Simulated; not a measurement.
# S4Cl4Hg6, BLYP: a self-consistent calculation at fixed positions

Program: an electronic-structure code (development build), plane waves with its own PAW datasets. The cell is a known structure type with other elements put in, at an estimated volume. It was generated, and needn't be a real material.

## Input

Lengths are in Å, energies in eV and positions fractional. Keys for the starting density, mixing and convergence are left out.

```yaml
crystal:
  lattice:
    - [-4.437699, 4.437699, 4.437699]
    - [4.437699, -4.437699, 4.437699]
    - [4.437699, 4.437699, -4.437699]
  atoms:
    - { symbol: S, position: [0.548, 0.548, 0.548] }
    - { symbol: S, position: [0.5, 0.0, 0.952] }
    - { symbol: S, position: [0.952, 0.5, 0.0] }
    - { symbol: S, position: [0.0, 0.952, 0.5] }
    - { symbol: Cl, position: [0.028, 0.028, 0.028] }
    - { symbol: Cl, position: [0.5, 0.0, 0.472] }
    - { symbol: Cl, position: [0.472, 0.5, 0.0] }
    - { symbol: Cl, position: [0.0, 0.472, 0.5] }
    - { symbol: Hg, position: [0.25, 0.555, 0.305] }
    - { symbol: Hg, position: [0.75, 0.945, 0.195] }
    - { symbol: Hg, position: [0.305, 0.25, 0.555] }
    - { symbol: Hg, position: [0.195, 0.75, 0.945] }
    - { symbol: Hg, position: [0.555, 0.305, 0.25] }
    - { symbol: Hg, position: [0.945, 0.195, 0.75] }
kpoints:
  mp_grid: { grid: [3, 3, 3], shift: [0.0, 0.0, 0.0] }
magnetization:
  spin_polarized: false
scf:
  occupations: { method: fermi_dirac }
  lower_state_search: "off"
hamiltonian:
  pseudopotentials: { kind: paw }
  xc: blyp
basis:
  ecutwfc: 420
```

## Result

- Free energy: -91014.6302 eV per cell, -6501.0450 eV per atom (its zero depends on the PAW datasets)
- Energy extrapolated to zero smearing: -91014.6302 eV per cell
- Valence electrons: 172
- k-points at the start of the run: 4
- Spin: not polarised

Electrons near each atom are the smooth valence density's integral over a sphere (radii in Å: S 1.32, Cl 1.28, Hg 1.40). The spheres may overlap, only waves up to 11 Å⁻¹ are summed, and the values aren't ionic charges.

| Atom | Electrons |
|---|---|
| S 1 | 5.30 |
| S 2 | 5.30 |
| S 3 | 5.30 |
| S 4 | 5.30 |
| Cl 5 | 6.20 |
| Cl 6 | 6.20 |
| Cl 7 | 6.20 |
| Cl 8 | 6.20 |
| Hg 9 | 18.56 |
| Hg 10 | 18.56 |
| Hg 11 | 18.56 |
| Hg 12 | 18.56 |
| Hg 13 | 18.56 |
| Hg 14 | 18.56 |

Long-wave Fourier components of the smooth valence density, as its integral over the cell times exp(-iG·r), in electrons:

| h k l | d, Å | Re | Im |
|---|---|---|---|
| 0 0 1 | 6.276 | 0.00 | -20.4 |
| 0 1 0 | 6.276 | 0.00 | -20.4 |
| 0 1 -1 | 6.276 | 0.00 | 20.4 |
| 1 0 0 | 6.276 | 0.00 | -20.4 |
| 1 0 -1 | 6.276 | 0.00 | -20.4 |
| 1 -1 0 | 6.276 | 0.00 | 20.4 |
| 1 1 -1 | 4.438 | -19.6 | 0.00 |
| 1 -1 1 | 4.438 | -19.6 | 0.00 |
| 1 -1 -1 | 4.438 | -19.6 | 0.00 |
| 0 1 -2 | 3.623 | 17.2 | 33.0 |
| 0 2 -1 | 3.623 | -17.2 | 33.0 |
| 1 0 1 | 3.623 | 17.2 | 33.0 |
| 1 1 0 | 3.623 | 17.2 | 33.0 |
| 1 1 -2 | 3.623 | -17.2 | -33.0 |

This state isn't known to be the ground state.
